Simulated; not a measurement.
# Sb8Cu4Pr4, r2SCAN: a self-consistent calculation at fixed positions

Program: an electronic-structure code (development build), plane waves with its own PAW datasets. The cell is a slab in vacuum. It was generated, and needn't be a real material.

## Input

Lengths are in Å, energies in eV and positions fractional. Keys for the starting density, mixing and convergence are left out.

```yaml
crystal:
  lattice:
    - [4.122425, 0.0, 0.0]
    - [-0.204453, 10.054086, 0.0]
    - [0.0, 0.0, 24.21166494]
  atoms:
    - { symbol: Sb, position: [0.281248, 0.62665, 0.36796038] }
    - { symbol: Sb, position: [0.298864, 0.653742, 0.54393344] }
    - { symbol: Sb, position: [0.82741, 0.354244, 0.45905268] }
    - { symbol: Sb, position: [0.716228, 0.308466, 0.62392943] }
    - { symbol: Cu, position: [0.229567, 0.982389, 0.45484185] }
    - { symbol: Cu, position: [0.248261, 0.953274, 0.62836637] }
    - { symbol: Cu, position: [0.710108, 0.023632, 0.37021184] }
    - { symbol: Cu, position: [0.797909, 0.968146, 0.54482118] }
    - { symbol: Pr, position: [0.323819, 0.231323, 0.35107045] }
    - { symbol: Pr, position: [0.278724, 0.244728, 0.54217292] }
    - { symbol: Pr, position: [0.774162, 0.736326, 0.45689096] }
    - { symbol: Pr, position: [0.821679, 0.720416, 0.64892956] }
    - { symbol: Sb, position: [0.243836, 0.501415, 0.4599369] }
    - { symbol: Sb, position: [0.273252, 0.468586, 0.62761148] }
    - { symbol: Sb, position: [0.797389, 0.490939, 0.37133977] }
    - { symbol: Sb, position: [0.70922, 0.480161, 0.53088481] }
kpoints:
  mp_grid: { grid: [5, 2, 1], shift: [0.5, 0.0, 0.0] }
magnetization:
  spin_polarized: false
scf:
  occupations: { method: fermi_dirac }
hamiltonian:
  pseudopotentials: { kind: paw }
  xc: r2scan
efield:
  axis: 3
  dipole_correction: true
basis:
  ecutwfc: 500
```

## Result

- Free energy: -106283.4607 eV per cell, -6642.7163 eV per atom (its zero depends on the PAW datasets)
- Energy extrapolated to zero smearing: -106282.7633 eV per cell
- Valence electrons: 248
- k-points at the start of the run: 6
- Spin: not polarised

Electrons near each atom are the smooth valence density's integral over a sphere (radii in Å: Sb 1.40, Cu 1.40, Pr 1.40). The spheres may overlap, only waves up to 11 Å⁻¹ are summed, and the values aren't ionic charges.

| Atom | Electrons |
|---|---|
| Sb 1 | 13.61 |
| Sb 2 | 13.61 |
| Sb 3 | 14.17 |
| Sb 4 | 13.47 |
| Cu 5 | 18.15 |
| Cu 6 | 18.15 |
| Cu 7 | 18.23 |
| Cu 8 | 18.14 |
| Pr 9 | 10.40 |
| Pr 10 | 10.67 |
| Pr 11 | 10.58 |
| Pr 12 | 10.36 |
| Sb 13 | 14.14 |
| Sb 14 | 13.49 |
| Sb 15 | 13.73 |
| Sb 16 | 14.11 |

Long-wave Fourier components of the smooth valence density, as the integral over the cell of the density times exp(-iG·r), in electrons:

| h k l | d, Å | Re | Im |
|---|---|---|---|
| 0 0 1 | 24.212 | -201 | -1.38 |
| 0 0 2 | 12.106 | 92.0 | 1.10 |
| 0 1 0 | 10.054 | -16.6 | 0.28 |
| 0 1 1 | 9.285 | 7.98 | 0.75 |
| 0 1 -1 | 9.285 | 20.0 | -2.59 |
| 0 0 3 | 8.071 | 9.57 | 0.67 |
| 0 1 2 | 7.734 | -3.68 | -0.56 |
| 0 1 -2 | 7.734 | -12.9 | 5.42 |
| 0 1 3 | 6.294 | 7.19 | -0.34 |
| 0 1 -3 | 6.294 | 0.97 | -7.36 |
| 0 0 4 | 6.053 | -50.0 | -2.07 |
| 0 1 4 | 5.186 | -12.6 | 1.19 |
| 0 1 -4 | 5.186 | 4.90 | 7.10 |
| 0 2 0 | 5.027 | 57.8 | 12.5 |

This state isn't known to be the ground state. Spin polarisation was switched off, and a magnetic state may lie much lower.
